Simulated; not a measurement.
# NbZnVTe4, RPBE: a self-consistent calculation at fixed positions

Program: an electronic-structure code (development build), plane waves with its own PAW datasets. The cell is a crystal's, with a point defect. It was generated, and needn't be a real material.

## Input

Lengths are in Å, energies in eV and positions fractional. Keys for the starting density, mixing and convergence are left out.

```yaml
crystal:
  lattice:
    - [-0.074858, 5.904639, 0.043214]
    - [5.898953, -0.074858, -0.013218]
    - [2.925509, 2.870881, -5.885333]
  atoms:
    - { symbol: Nb, position: [0.503019, 0.52651, 0.002298], spin: 1, spin_axis: [0.40791, 0.40029, -0.8206] }
    - { symbol: Zn, position: [0.017335, 0.002088, 0.976446] }
    - { symbol: V, position: [0.758937, 0.24216, 0.46578], spin: -2, spin_axis: [0.40791, 0.40029, -0.8206] }
    - { symbol: Te, position: [0.38106, 0.40839, 0.751698] }
    - { symbol: Te, position: [0.605987, 0.122963, 0.241589] }
    - { symbol: Te, position: [0.889793, 0.907064, 0.724634] }
    - { symbol: Te, position: [0.148332, 0.645282, 0.212617] }
kpoints:
  mp_grid: { grid: [4, 4, 3], shift: [0.0, 0.5, 0.5] }
magnetization:
  noncollinear: true
  spin_orbit: false
scf:
  occupations: { method: fermi_dirac, width: 0.0899 }
hamiltonian:
  pseudopotentials: { kind: paw }
  xc: rpbe
basis:
  ecutwfc: 420
```

## Result

- Free energy: -38754.4060 eV per cell, -5536.3437 eV per atom (its zero depends on the PAW datasets)
- Energy extrapolated to zero smearing: -38754.3527 eV per cell
- Valence electrons: 102
- k-points at the start of the run: 24
- Spin: spinor wavefunctions
- Total spin moment of the cell: about (-1.5, -1.5, 3.0) μB

Electrons near each atom are the smooth valence density's integral over a sphere (radii in Å: Nb 1.40, Zn 1.40, V 1.40, Te 1.40). The spheres may overlap, only waves up to 11 Å⁻¹ are summed, and the values aren't ionic charges. The spin moments are the program's own, under a smooth weight round each atom that overlaps its neighbours', so an atom can show some of a neighbour's spin and they needn't add up to the total.

| Atom | Electrons | Spin moment (x, y, z), μB |
|---|---|---|
| Nb 1 | 11.74 | -0.23, -0.23, 0.46 |
| Zn 2 | 11.43 | -0.01, -0.01, 0.02 |
| V 3 | 12.17 | -0.89, -0.88, 1.79 |
| Te 4 | 14.28 | 0.01, 0.01, -0.01 |
| Te 5 | 14.35 | 0.00, 0.00, -0.01 |
| Te 6 | 14.38 | 0.00, 0.00, 0.00 |
| Te 7 | 14.46 | 0.00, 0.00, -0.01 |

Long-wave Fourier components of the smooth valence density, as its integral over the cell times exp(-iG·r), in electrons:

| h k l | d, Å | Re | Im |
|---|---|---|---|
| 0 0 1 | 5.900 | 12.1 | -0.74 |
| 1 0 0 | 5.310 | -1.33 | 7.04 |
| 0 1 1 | 5.284 | -4.95 | 12.7 |
| 0 1 0 | 5.266 | 2.17 | -8.10 |
| 1 0 1 | 5.248 | -0.04 | -10.5 |
| 1 -1 0 | 4.226 | 8.42 | 3.80 |
| 1 1 1 | 4.120 | 8.91 | 2.73 |
| 1 -1 -1 | 3.458 | 24.4 | -45.4 |
| 1 -1 1 | 3.414 | 17.3 | 43.4 |
| 1 1 0 | 3.390 | 32.5 | 37.9 |
| 1 1 2 | 3.366 | 26.3 | -36.8 |
| 1 0 -1 | 3.296 | -0.52 | -15.8 |
| 0 1 2 | 3.279 | 8.76 | -4.60 |
| 0 1 -1 | 3.266 | -0.42 | 10.3 |

This state isn't known to be the ground state.
